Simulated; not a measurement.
# Sr2BTaO6, PBE: a self-consistent calculation at fixed positions

Program: an electronic-structure code (development build), plane waves with its own PAW datasets. The cell is a known structure type with other elements put in, at an estimated volume. It was generated, and needn't be a real material.

## Input

Lengths are in Å, energies in eV and positions fractional. Keys for the starting density, mixing and convergence are left out.

```yaml
crystal:
  lattice:
    - [0.0, 5.463365, 0.0]
    - [5.463365, 0.0, 0.0]
    - [2.731682, 2.731682, -3.868128]
  atoms:
    - { symbol: Sr, position: [0.75, 0.25, 0.5] }
    - { symbol: Sr, position: [0.25, 0.75, 0.5] }
    - { symbol: B, position: [0.0, 0.0, 0.0] }
    - { symbol: Ta, position: [0.5, 0.5, 0.0] }
    - { symbol: O, position: [0.2499, 0.2499, 0.5002] }
    - { symbol: O, position: [0.7501, 0.7501, 0.4998] }
    - { symbol: O, position: [0.2327, 0.2671, 0.0] }
    - { symbol: O, position: [0.2671, 0.7673, 0.0] }
    - { symbol: O, position: [0.7673, 0.7329, 0.0] }
    - { symbol: O, position: [0.7329, 0.2327, 0.0] }
kpoints:
  mp_grid: { grid: [4, 4, 5], shift: [0.0, 0.0, 0.5] }
magnetization:
  spin_polarized: false
scf:
  occupations: { method: fermi_dirac }
  lower_state_search: "off"
hamiltonian:
  pseudopotentials: { kind: paw }
  xc: pbe
basis:
  ecutwfc: 420
```

## Result

- Free energy: -20589.8250 eV per cell, -2058.9825 eV per atom (its zero depends on the PAW datasets)
- Energy extrapolated to zero smearing: -20589.8250 eV per cell
- Valence electrons: 72
- k-points at the start of the run: 42
- Spin: not polarised

Electrons near each atom are the smooth valence density's integral over a sphere (radii in Å: Sr 1.40, B 1.15, Ta 1.40, O 0.95). The spheres may overlap, only waves up to 11 Å⁻¹ are summed, and the values aren't ionic charges.

| Atom | Electrons |
|---|---|
| Sr 1 | 8.09 |
| Sr 2 | 8.09 |
| B 3 | 2.24 |
| Ta 4 | 12.41 |
| O 5 | 5.74 |
| O 6 | 5.74 |
| O 7 | 5.74 |
| O 8 | 5.74 |
| O 9 | 5.74 |
| O 10 | 5.74 |

Long-wave Fourier components of the smooth valence density, as its integral over the cell times exp(-iG·r), in electrons:

| h k l | d, Å | Re | Im |
|---|---|---|---|
| 0 1 0 | 4.463 | -7.25 | 0.00 |
| 0 1 1 | 4.463 | -7.25 | 0.00 |
| 1 0 0 | 4.463 | -7.25 | 0.00 |
| 1 0 1 | 4.463 | -7.25 | 0.00 |
| 0 0 1 | 3.868 | 7.91 | 0.00 |
| 1 -1 0 | 3.863 | 7.65 | 0.00 |
| 1 1 1 | 3.863 | 7.65 | 0.00 |
| 1 1 2 | 2.733 | 6.17 | 0.00 |
| 1 -1 1 | 2.733 | 6.17 | 0.00 |
| 1 -1 -1 | 2.733 | 6.17 | 0.00 |
| 1 1 0 | 2.733 | 6.17 | 0.00 |
| 0 2 1 | 2.732 | 6.76 | 0.00 |
| 2 0 1 | 2.732 | 6.76 | 0.00 |
| 0 1 2 | 2.332 | -4.03 | 0.00 |

This state isn't known to be the ground state.
